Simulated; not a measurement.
# Ba2O6MnW, LDA: a self-consistent calculation at fixed positions

Program: an electronic-structure code (development build), plane waves with its own PAW datasets. The cell matches entry 1528638 of the Crystallography Open Database, at 1.050 times its volume per atom.

## Input

Lengths are in Å, energies in eV and positions fractional. Keys for the starting density, mixing and convergence are left out.

```yaml
crystal:
  lattice:
    - [0.0, 4.163249, 4.163249]
    - [4.163249, 0.0, 4.163249]
    - [4.163249, 4.163249, 0.0]
  atoms:
    - { symbol: Ba, position: [0.25, 0.25, 0.25] }
    - { symbol: Ba, position: [0.75, 0.75, 0.75] }
    - { symbol: O, position: [0.75, 0.25, 0.25] }
    - { symbol: O, position: [0.25, 0.75, 0.25] }
    - { symbol: O, position: [0.25, 0.75, 0.75] }
    - { symbol: O, position: [0.75, 0.25, 0.75] }
    - { symbol: O, position: [0.25, 0.25, 0.75] }
    - { symbol: O, position: [0.75, 0.75, 0.25] }
    - { symbol: Mn, position: [0.0, 0.0, 0.0] }
    - { symbol: W, position: [0.5, 0.5, 0.5] }
kpoints:
  mp_grid: { grid: [4, 4, 4], shift: [0.0, 0.0, 0.0] }
magnetization:
  spin_polarized: false
scf:
  occupations: { method: fermi_dirac }
  lower_state_search: "off"
hamiltonian:
  pseudopotentials: { kind: paw }
  xc: lda
basis:
  ecutwfc: 420
```

## Result

- Free energy: -28869.2319 eV per cell, -2886.9232 eV per atom (its zero depends on the PAW datasets)
- Energy extrapolated to zero smearing: -28869.1331 eV per cell
- Valence electrons: 85
- k-points at the start of the run: 8
- Spin: not polarised

Electrons near each atom are the smooth valence density's integral over a sphere (radii in Å: Ba 1.40, O 0.95, Mn 1.40, W 1.40). The spheres may overlap, only waves up to 11 Å⁻¹ are summed, and the values aren't ionic charges.

| Atom | Electrons |
|---|---|
| Ba 1 | 7.35 |
| Ba 2 | 7.35 |
| O 3 | 5.59 |
| O 4 | 5.59 |
| O 5 | 5.59 |
| O 6 | 5.59 |
| O 7 | 5.59 |
| O 8 | 5.59 |
| Mn 9 | 14.63 |
| W 10 | 12.46 |

Long-wave Fourier components of the smooth valence density, as the integral over the cell of the density times exp(-iG·r), in electrons:

| h k l | d, Å | Re | Im |
|---|---|---|---|
| 0 0 1 | 4.807 | 2.30 | 0.00 |
| 0 1 0 | 4.807 | 2.30 | 0.00 |
| 1 0 0 | 4.807 | 2.30 | 0.00 |
| 1 1 1 | 4.807 | 2.30 | 0.00 |
| 0 1 1 | 4.163 | 21.0 | 0.00 |
| 1 0 1 | 4.163 | 21.0 | 0.00 |
| 1 1 0 | 4.163 | 21.0 | 0.00 |
| 0 1 -1 | 2.944 | 14.9 | 0.00 |
| 1 0 -1 | 2.944 | 14.9 | 0.00 |
| 1 1 2 | 2.944 | 14.9 | 0.00 |
| 1 2 1 | 2.944 | 14.9 | 0.00 |
| 1 -1 0 | 2.944 | 14.9 | 0.00 |
| 2 1 1 | 2.944 | 14.9 | 0.00 |
| 0 1 2 | 2.510 | 3.43 | 0.00 |

This state isn't known to be the ground state. Spin polarisation was switched off, and a magnetic state may lie much lower.
